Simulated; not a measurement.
# Ti10Co2As4, r2SCAN: a self-consistent calculation at fixed positions

Program: an electronic-structure code (development build), plane waves with its own PAW datasets. The cell is a known structure type with other elements put in, at an estimated volume. It was generated, and needn't be a real material.

## Input

Lengths are in Å, energies in eV and positions fractional. Keys for the starting density, mixing and convergence are left out.

```yaml
crystal:
  lattice:
    - [0.0, 0.0, 5.124718]
    - [5.056247, -5.056247, 2.562359]
    - [5.056247, 5.056247, -2.562359]
  atoms:
    - { symbol: Ti, position: [0.2105, 0.8587, 0.2797] }
    - { symbol: Ti, position: [0.0692, 0.7203, 0.8587] }
    - { symbol: Ti, position: [0.7895, 0.1413, 0.7203] }
    - { symbol: Ti, position: [0.9308, 0.2797, 0.1413] }
    - { symbol: Ti, position: [0.2895, 0.2797, 0.8587] }
    - { symbol: Ti, position: [0.4308, 0.8587, 0.7203] }
    - { symbol: Ti, position: [0.7105, 0.7203, 0.1413] }
    - { symbol: Ti, position: [0.5692, 0.1413, 0.2797] }
    - { symbol: Ti, position: [0.75, 0.5, 0.5] }
    - { symbol: Ti, position: [0.25, 0.5, 0.5] }
    - { symbol: Co, position: [0.25, 0.0, 0.0] }
    - { symbol: Co, position: [0.75, 0.0, 0.0] }
    - { symbol: As, position: [0.6635, 0.5, 0.827] }
    - { symbol: As, position: [0.1635, 0.173, 0.5] }
    - { symbol: As, position: [0.3365, 0.5, 0.173] }
    - { symbol: As, position: [0.8365, 0.827, 0.5] }
kpoints:
  mp_grid: { grid: [4, 3, 3], shift: [0.5, 0.5, 0.5] }
magnetization:
  spin_polarized: false
scf:
  occupations: { method: methfessel_paxton, width: 0.0198 }
  lower_state_search: "off"
hamiltonian:
  pseudopotentials: { kind: paw }
  xc: r2scan
basis:
  ecutwfc: 500
```

## Result

- Free energy: -54776.2262 eV per cell, -3423.5141 eV per atom (its zero depends on the PAW datasets)
- Energy extrapolated to zero smearing: -54776.2259 eV per cell
- Valence electrons: 214
- k-points at the start of the run: 12
- Spin: not polarised

Electrons near each atom are the smooth valence density's integral over a sphere (radii in Å: Ti 1.40, Co 1.39, As 1.40). The spheres may overlap, only waves up to 11 Å⁻¹ are summed, and the values aren't ionic charges.

| Atom | Electrons |
|---|---|
| Ti 1 | 10.85 |
| Ti 2 | 10.85 |
| Ti 3 | 10.85 |
| Ti 4 | 10.85 |
| Ti 5 | 10.85 |
| Ti 6 | 10.85 |
| Ti 7 | 10.85 |
| Ti 8 | 10.85 |
| Ti 9 | 11.02 |
| Ti 10 | 11.02 |
| Co 11 | 17.06 |
| Co 12 | 17.06 |
| As 13 | 14.32 |
| As 14 | 14.32 |
| As 15 | 14.32 |
| As 16 | 14.32 |

Long-wave Fourier components of the smooth valence density, as its integral over the cell times exp(-iG·r), in electrons:

| h k l | d, Å | Re | Im |
|---|---|---|---|
| 0 0 1 | 7.151 | 15.0 | 0.00 |
| 0 1 0 | 7.151 | 15.0 | 0.00 |
| 0 1 1 | 5.056 | 17.3 | 0.00 |
| 0 1 -1 | 5.056 | 17.3 | 0.00 |
| 0 0 2 | 3.575 | 16.1 | 0.00 |
| 0 2 0 | 3.575 | 16.1 | 0.00 |
| 1 0 1 | 3.391 | -15.7 | 0.00 |
| 1 0 -2 | 3.391 | 15.7 | 0.00 |
| 1 1 1 | 3.391 | 15.7 | 0.00 |
| 1 1 -2 | 3.391 | -15.7 | 0.00 |
| 1 2 0 | 3.391 | -15.7 | 0.00 |
| 1 2 -1 | 3.391 | 15.7 | 0.00 |
| 1 -1 0 | 3.391 | 15.7 | 0.00 |
| 1 -1 -1 | 3.391 | -15.7 | 0.00 |

This state isn't known to be the ground state.
